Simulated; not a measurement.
# Cs2La2Zn2Te6, PBE: a self-consistent calculation at fixed positions

Program: an electronic-structure code (development build), plane waves with its own PAW datasets. The cell is a slab in vacuum. It was generated, and needn't be a real material.

## Input

Lengths are in Å, energies in eV and positions fractional. Keys for the starting density, mixing and convergence are left out.

```yaml
crystal:
  lattice:
    - [4.588143, 0.0, 0.0]
    - [0.266891, -12.294061, 0.0]
    - [0.0, 0.0, 24.22056658]
  atoms:
    - { symbol: Cs, position: [0.822306, 0.752536, 0.37423137] }
    - { symbol: Cs, position: [0.277818, 0.251933, 0.36459073] }
    - { symbol: La, position: [0.3101, 0.011033, 0.54964113] }
    - { symbol: La, position: [0.284502, 0.502398, 0.5489535] }
    - { symbol: Zn, position: [0.80675, 0.763865, 0.57193212] }
    - { symbol: Zn, position: [0.804143, 0.259865, 0.52204602] }
    - { symbol: Te, position: [0.784364, 0.946855, 0.63311179] }
    - { symbol: Te, position: [0.804782, 0.444378, 0.45462847] }
    - { symbol: Te, position: [0.796926, 0.078302, 0.45356934] }
    - { symbol: Te, position: [0.815669, 0.567017, 0.63540927] }
    - { symbol: Te, position: [0.299784, 0.76171, 0.50529681] }
    - { symbol: Te, position: [0.290571, 0.251583, 0.59002736] }
kpoints:
  mp_grid: { grid: [4, 2, 1], shift: [0.5, 0.5, 0.0] }
magnetization:
  spin_polarized: false
scf:
  occupations: { method: fermi_dirac }
hamiltonian:
  pseudopotentials: { kind: paw }
  xc: pbe
basis:
  ecutwfc: 420
```

## Result

- Free energy: -72371.1338 eV per cell, -6030.9278 eV per atom (its zero depends on the PAW datasets)
- Energy extrapolated to zero smearing: -72371.1188 eV per cell
- Valence electrons: 160
- k-points at the start of the run: 4
- Spin: not polarised

Electrons near each atom are the smooth valence density's integral over a sphere (radii in Å: Cs 1.40, La 1.40, Zn 1.40, Te 1.40). The spheres may overlap, only waves up to 11 Å⁻¹ are summed, and the values aren't ionic charges.

| Atom | Electrons |
|---|---|
| Cs 1 | 6.67 |
| Cs 2 | 6.67 |
| La 3 | 8.16 |
| La 4 | 8.13 |
| Zn 5 | 11.04 |
| Zn 6 | 11.03 |
| Te 7 | 14.15 |
| Te 8 | 14.15 |
| Te 9 | 14.15 |
| Te 10 | 14.10 |
| Te 11 | 14.16 |
| Te 12 | 14.13 |

Long-wave Fourier components of the smooth valence density, as the integral over the cell of the density times exp(-iG·r), in electrons:

| h k l | d, Å | Re | Im |
|---|---|---|---|
| 0 0 1 | 24.221 | -136 | 24.6 |
| 0 1 0 | 12.294 | 0.87 | -1.87 |
| 0 0 2 | 12.110 | 78.3 | -36.5 |
| 0 1 1 | 10.963 | -8.83 | 4.12 |
| 0 1 -1 | 10.963 | 7.26 | 2.72 |
| 0 1 2 | 8.627 | 11.1 | -7.78 |
| 0 1 -2 | 8.627 | -10.2 | -5.02 |
| 0 0 3 | 8.073 | -20.2 | 30.9 |
| 0 1 3 | 6.748 | -6.94 | 9.13 |
| 0 1 -3 | 6.748 | 7.39 | 5.47 |
| 0 2 0 | 6.147 | -7.00 | 0.07 |
| 0 0 4 | 6.055 | -11.9 | -13.6 |
| 0 2 1 | 5.958 | 7.92 | 9.50 |
| 0 2 -1 | 5.958 | 7.81 | -10.7 |

This state isn't known to be the ground state.
